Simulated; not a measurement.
# V2O2Cl2, B3LYP: a self-consistent calculation at fixed positions

Program: an electronic-structure code (development build), plane waves with its own PAW datasets. The cell is a known structure type with other elements put in, at an estimated volume. It was generated, and needn't be a real material.

## Input

Lengths are in Å, energies in eV and positions fractional. Keys for the starting density, mixing and convergence are left out.

```yaml
crystal:
  lattice:
    - [3.637212, 0.0, 0.0]
    - [0.0, 3.627164, 0.0]
    - [0.0, 0.0, 7.706468]
  atoms:
    - { symbol: V, position: [0.0, 0.5, 0.07], spin: 2.0 }
    - { symbol: V, position: [0.5, 0.0, 0.93], spin: 2.0 }
    - { symbol: O, position: [0.0, 0.0, 0.94] }
    - { symbol: O, position: [0.5, 0.5, 0.06] }
    - { symbol: Cl, position: [0.0, 0.0, 0.3] }
    - { symbol: Cl, position: [0.5, 0.5, 0.7] }
kpoints:
  mp_grid: { grid: [5, 5, 3], shift: [0, 0, 0] }
magnetization:
  spin_polarized: true
scf:
  occupations: { method: fermi_dirac }
hamiltonian:
  pseudopotentials: { kind: paw }
  xc: b3lyp
basis:
  ecutwfc: 420
```

## Result

- Free energy: -9149.3851 eV per cell, -1524.8975 eV per atom (its zero depends on the PAW datasets)
- Energy extrapolated to zero smearing: -9149.3851 eV per cell
- Valence electrons: 52
- k-points at the start of the run: 18
- Spin: collinear
- Total spin moment of the cell: about 4.0 μB

Electrons near each atom are the smooth valence density's integral over a sphere (radii in Å: V 1.40, O 0.95, Cl 1.28). The spheres may overlap, only waves up to 11 Å⁻¹ are summed, and the values aren't ionic charges. The spin moments are the program's own, from other spheres that don't overlap.

| Atom | Electrons | Spin moment, μB |
|---|---|---|
| V 1 | 13.05 | 1.42 |
| V 2 | 13.05 | 1.42 |
| O 3 | 5.94 | 0.04 |
| O 4 | 5.94 | 0.04 |
| Cl 5 | 6.22 | 0.00 |
| Cl 6 | 6.22 | 0.00 |

Long-wave Fourier components of the smooth valence density, as its integral over the cell times exp(-iG·r), in electrons:

| h k l | d, Å | Re | Im |
|---|---|---|---|
| 0 0 1 | 7.707 | 28.1 | 0.00 |
| 0 0 2 | 3.853 | 12.0 | 0.00 |
| 1 0 1 | 3.289 | 0.00 | -11.4 |
| 1 0 -1 | 3.289 | 0.00 | 11.4 |
| 0 1 1 | 3.282 | 0.00 | 3.32 |
| 0 1 -1 | 3.282 | 0.00 | -3.32 |
| 1 0 2 | 2.645 | 0.00 | -2.77 |
| 1 0 -2 | 2.645 | 0.00 | 2.77 |
| 0 1 2 | 2.641 | 0.00 | 20.5 |
| 0 1 -2 | 2.641 | 0.00 | -20.5 |
| 0 0 3 | 2.569 | 11.5 | 0.00 |
| 1 1 0 | 2.568 | -1.13 | 0.00 |
| 1 -1 0 | 2.568 | -1.13 | 0.00 |
| 1 1 1 | 2.437 | -6.94 | 0.00 |

A later search on this cell and these settings reached a state 31 meV per atom lower, so the state above isn't the ground state. A hybrid can settle in a wrong state on a partly filled d or f shell, so these values are doubtful.
